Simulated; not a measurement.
# ReCl3, r2SCAN: a self-consistent calculation at fixed positions

Program: an electronic-structure code (development build), plane waves with its own PAW datasets. The cell is a known structure type with other elements put in, at an estimated volume. It was generated, and needn't be a real material.

## Input

Lengths are in Å, energies in eV and positions fractional. Keys for the starting density, mixing and convergence are left out.

```yaml
crystal:
  lattice:
    - [5.044024, 0.0, 0.0]
    - [0.0, 5.044024, 0.0]
    - [0.0, 0.0, 5.044024]
  atoms:
    - { symbol: Re, position: [0.0, 0.0, 0.0] }
    - { symbol: Cl, position: [0.5, 0.0, 0.0] }
    - { symbol: Cl, position: [0.0, 0.5, 0.0] }
    - { symbol: Cl, position: [0.0, 0.0, 0.5] }
kpoints:
  mp_grid: { grid: [4, 4, 4], shift: [0.5, 0.5, 0.5] }
magnetization:
  spin_polarized: false
scf:
  occupations: { method: fermi_dirac, width: 0.0497 }
  lower_state_search: "off"
hamiltonian:
  pseudopotentials: { kind: paw }
  xc: r2scan
basis:
  ecutwfc: 500
```

## Result

- Free energy: -14131.3610 eV per cell, -3532.8402 eV per atom (its zero depends on the PAW datasets)
- Energy extrapolated to zero smearing: -14131.3273 eV per cell
- Valence electrons: 36
- k-points at the start of the run: 4
- Spin: not polarised

Electrons near each atom are the smooth valence density's integral over a sphere (radii in Å: Re 1.40, Cl 1.28). The spheres may overlap, only waves up to 11 Å⁻¹ are summed, and the values aren't ionic charges.

| Atom | Electrons |
|---|---|
| Re 1 | 13.13 |
| Cl 2 | 6.21 |
| Cl 3 | 6.21 |
| Cl 4 | 6.21 |

Long-wave Fourier components of the smooth valence density, as its integral over the cell times exp(-iG·r), in electrons:

| h k l | d, Å | Re | Im |
|---|---|---|---|
| 0 0 1 | 5.044 | 17.0 | 0.00 |
| 0 1 0 | 5.044 | 17.0 | 0.00 |
| 1 0 0 | 5.044 | 17.0 | 0.00 |
| 0 1 1 | 3.567 | 5.13 | 0.00 |
| 0 1 -1 | 3.567 | 5.13 | 0.00 |
| 1 0 1 | 3.567 | 5.13 | 0.00 |
| 1 0 -1 | 3.567 | 5.13 | 0.00 |
| 1 1 0 | 3.567 | 5.13 | 0.00 |
| 1 -1 0 | 3.567 | 5.13 | 0.00 |
| 1 1 1 | 2.912 | -2.05 | 0.00 |
| 1 1 -1 | 2.912 | -2.05 | 0.00 |
| 1 -1 1 | 2.912 | -2.05 | 0.00 |
| 1 -1 -1 | 2.912 | -2.05 | 0.00 |
| 0 0 2 | 2.522 | 14.3 | 0.00 |

This state isn't known to be the ground state.
